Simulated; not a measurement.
# Y2Cl2O2, HSE06: a self-consistent calculation at fixed positions

Program: an electronic-structure code (development build), plane waves with its own PAW datasets. The cell is a known structure type with other elements put in, at an estimated volume. It was generated, and needn't be a real material.

## Input

Lengths are in Å, energies in eV and positions fractional. Keys for the starting density, mixing and convergence are left out.

```yaml
crystal:
  lattice:
    - [4.180976, 0.0, 0.0]
    - [-2.090488, 3.620833, 0.0]
    - [-2.090488, 1.206944, 6.933427]
  atoms:
    - { symbol: "Y", position: [0.2412, 0.7588, 0.7236] }
    - { symbol: "Y", position: [0.7588, 0.2412, 0.2764] }
    - { symbol: Cl, position: [0.372, 0.628, 0.116] }
    - { symbol: Cl, position: [0.628, 0.372, 0.884] }
    - { symbol: O, position: [0.117, 0.883, 0.351] }
    - { symbol: O, position: [0.883, 0.117, 0.649] }
kpoints:
  mp_grid: { grid: [3, 3, 2], shift: [0, 0, 0] }
magnetization:
  spin_polarized: false
scf:
  occupations: { method: fermi_dirac }
hamiltonian:
  pseudopotentials: { kind: paw }
  xc: hse06
basis:
  ecutwfc: 420
```

## Result

The hybrid ran on the mesh above. Its free energy and density were then corrected to a 5×5×3 mesh, by adding the change that a PBE run showed between the two meshes.

- Free energy: -11007.9157 eV per cell, -1834.6526 eV per atom (its zero depends on the PAW datasets)
- Valence electrons: 48
- k-points at the start of the run: 8
- Spin: not polarised

Electrons near each atom are the smooth valence density's integral over a sphere (radii in Å: Y 1.40, Cl 1.28, O 0.95). The spheres may overlap, only waves up to 11 Å⁻¹ are summed, and the values aren't ionic charges.

| Atom | Electrons |
|---|---|
| Y 1 | 8.74 |
| Y 2 | 8.74 |
| Cl 3 | 6.46 |
| Cl 4 | 6.46 |
| O 5 | 5.63 |
| O 6 | 5.63 |

Long-wave Fourier components of the smooth valence density, as its integral over the cell times exp(-iG·r), in electrons:

| h k l | d, Å | Re | Im |
|---|---|---|---|
| 0 0 1 | 6.933 | -0.76 | 0.00 |
| 0 1 0 | 3.567 | 2.23 | 0.00 |
| 1 0 0 | 3.567 | 2.23 | 0.00 |
| 1 -1 -1 | 3.567 | 2.23 | 0.00 |
| 0 0 2 | 3.467 | -13.5 | 0.00 |
| 0 1 1 | 3.420 | -11.2 | 0.00 |
| 1 0 -1 | 3.420 | -11.2 | 0.00 |
| 1 -1 0 | 3.420 | -11.2 | 0.00 |
| 0 1 -1 | 2.971 | -5.98 | 0.00 |
| 1 0 1 | 2.971 | -5.98 | 0.00 |
| 1 -1 -2 | 2.971 | -5.98 | 0.00 |
| 0 1 2 | 2.731 | -0.92 | 0.00 |
| 1 0 -2 | 2.731 | -0.92 | 0.00 |
| 1 -1 1 | 2.731 | -0.92 | 0.00 |

This state isn't known to be the ground state.
